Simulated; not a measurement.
# Ga2B2O6, PBE: a self-consistent calculation at fixed positions

Program: an electronic-structure code (development build), plane waves with its own PAW datasets. The cell is strained, with displaced atoms. It was generated, and needn't be a real material.

## Input

Lengths are in Å, energies in eV and positions fractional. Keys for the starting density, mixing and convergence are left out.

```yaml
crystal:
  lattice:
    - [2.385008, 3.936521, -0.050709]
    - [-2.279643, 3.875688, -0.019911]
    - [-0.066996, -2.646267, 4.957863]
  atoms:
    - { symbol: Ga, position: [0.99663, 0.004368, 0.003044] }
    - { symbol: Ga, position: [0.497941, 0.512551, 0.497747] }
    - { symbol: B, position: [0.266107, 0.248427, 0.75125] }
    - { symbol: B, position: [0.746846, 0.757991, 0.249437] }
    - { symbol: O, position: [0.555611, 0.253163, 0.749657] }
    - { symbol: O, position: [0.944559, 0.555321, 0.757893] }
    - { symbol: O, position: [0.241054, 0.947439, 0.740173] }
    - { symbol: O, position: [0.458668, 0.743054, 0.247951] }
    - { symbol: O, position: [0.05187, 0.448201, 0.255743] }
    - { symbol: O, position: [0.74385, 0.058094, 0.251082] }
kpoints:
  mp_grid: { grid: [5, 5, 4], shift: [0.5, 0.5, 0.0] }
magnetization:
  spin_polarized: false
scf:
  occupations: { method: cold, width: 0.0315 }
hamiltonian:
  pseudopotentials: { kind: paw }
  xc: pbe
basis:
  ecutwfc: 420
```

## Result

- Free energy: -11288.2714 eV per cell, -1128.8271 eV per atom (its zero depends on the PAW datasets)
- Energy extrapolated to zero smearing: -11288.2714 eV per cell
- Valence electrons: 68
- k-points at the start of the run: 51
- Spin: not polarised

Electrons near each atom are the smooth valence density's integral over a sphere (radii in Å: Ga 1.40, B 1.15, O 0.95). The spheres may overlap, only waves up to 11 Å⁻¹ are summed, and the values aren't ionic charges.

| Atom | Electrons |
|---|---|
| Ga 1 | 12.48 |
| Ga 2 | 12.58 |
| B 3 | 5.07 |
| B 4 | 5.37 |
| O 5 | 5.94 |
| O 6 | 5.85 |
| O 7 | 5.90 |
| O 8 | 5.94 |
| O 9 | 5.88 |
| O 10 | 5.95 |

Long-wave Fourier components of the smooth valence density, as its integral over the cell times exp(-iG·r), in electrons:

| h k l | d, Å | Re | Im |
|---|---|---|---|
| 0 0 1 | 4.933 | -0.23 | -0.37 |
| 1 0 0 | 3.887 | -0.19 | 0.65 |
| 0 1 0 | 3.826 | -0.24 | 0.46 |
| 1 1 -1 | 3.792 | -0.01 | 0.50 |
| 1 0 -1 | 3.584 | 12.8 | 0.32 |
| 0 1 -1 | 3.487 | 12.7 | -1.00 |
| 1 1 0 | 3.429 | 13.1 | -0.52 |
| 1 1 -2 | 2.709 | 22.1 | 0.26 |
| 0 1 1 | 2.706 | 21.3 | -0.71 |
| 1 0 1 | 2.705 | 22.0 | 0.97 |
| 0 0 2 | 2.467 | -8.93 | 0.05 |
| 1 0 -2 | 2.413 | 0.73 | -0.55 |
| 0 1 -2 | 2.368 | 0.01 | 1.98 |
| 1 1 1 | 2.339 | -0.24 | 0.80 |

This state isn't known to be the ground state.
